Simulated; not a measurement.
# K4Cu4O4, r2SCAN: a self-consistent calculation at fixed positions

Program: an electronic-structure code (development build), plane waves with its own PAW datasets. The cell matches entry 1537408 of the Crystallography Open Database, at 1.014 times its volume per atom.

## Input

Lengths are in Å, energies in eV and positions fractional. Keys for the starting density, mixing and convergence are left out.

```yaml
crystal:
  lattice:
    - [-4.68133463, 4.68133463, 2.74249861]
    - [4.68133463, -4.68133463, 2.74249861]
    - [4.68133463, 4.68133463, -2.74249861]
  atoms:
    - { symbol: K, position: [0.25, 0.434, 0.184] }
    - { symbol: K, position: [0.566, 0.75, 0.816] }
    - { symbol: K, position: [0.25, 0.066, 0.816] }
    - { symbol: K, position: [0.934, 0.75, 0.184] }
    - { symbol: Cu, position: [0.897, 0.1, 0.497] }
    - { symbol: Cu, position: [0.9, 0.397, 0.797] }
    - { symbol: Cu, position: [0.603, 0.4, 0.503] }
    - { symbol: Cu, position: [0.6, 0.103, 0.203] }
    - { symbol: O, position: [0.75, 0.93, 0.18] }
    - { symbol: O, position: [0.07, 0.25, 0.82] }
    - { symbol: O, position: [0.75, 0.57, 0.82] }
    - { symbol: O, position: [0.43, 0.25, 0.18] }
kpoints:
  mp_grid: { grid: [4, 4, 3], shift: [0.0, 0.0, 0.0] }
magnetization:
  spin_polarized: false
scf:
  occupations: { method: fermi_dirac }
  lower_state_search: "off"
hamiltonian:
  pseudopotentials: { kind: paw }
  xc: r2scan
basis:
  ecutwfc: 500
```

## Result

- Free energy: -34967.3829 eV per cell, -2913.9486 eV per atom (its zero depends on the PAW datasets)
- Energy extrapolated to zero smearing: -34967.3827 eV per cell
- Valence electrons: 136
- k-points at the start of the run: 26
- Spin: not polarised

Electrons near each atom are the smooth valence density's integral over a sphere (radii in Å: K 1.40, Cu 1.40, O 0.95). The spheres may overlap, only waves up to 11 Å⁻¹ are summed, and the values aren't ionic charges.

| Atom | Electrons |
|---|---|
| K 1 | 7.92 |
| K 2 | 7.92 |
| K 3 | 7.92 |
| K 4 | 7.92 |
| Cu 5 | 18.24 |
| Cu 6 | 18.24 |
| Cu 7 | 18.24 |
| Cu 8 | 18.24 |
| O 9 | 5.57 |
| O 10 | 5.57 |
| O 11 | 5.57 |
| O 12 | 5.57 |

Long-wave Fourier components of the smooth valence density, as the integral over the cell of the density times exp(-iG·r), in electrons:

| h k l | d, Å | Re | Im |
|---|---|---|---|
| 0 0 1 | 6.620 | -2.75 | 0.00 |
| 1 -1 0 | 6.620 | -2.75 | 0.00 |
| 0 1 0 | 4.733 | 0.00 | -38.4 |
| 0 1 -1 | 4.733 | 0.00 | 38.4 |
| 1 0 0 | 4.733 | 0.00 | 38.4 |
| 1 0 -1 | 4.733 | 0.00 | -38.4 |
| 1 -1 1 | 4.681 | -11.1 | 0.00 |
| 1 -1 -1 | 4.681 | -11.1 | 0.00 |
| 0 1 1 | 3.328 | 0.00 | -9.37 |
| 0 1 -2 | 3.328 | 0.00 | 8.18 |
| 1 0 1 | 3.328 | 0.00 | 8.18 |
| 1 0 -2 | 3.328 | 0.00 | -9.37 |
| 1 -2 0 | 3.328 | 0.00 | 8.18 |
| 1 -2 1 | 3.328 | 0.00 | -9.37 |

This state isn't known to be the ground state.
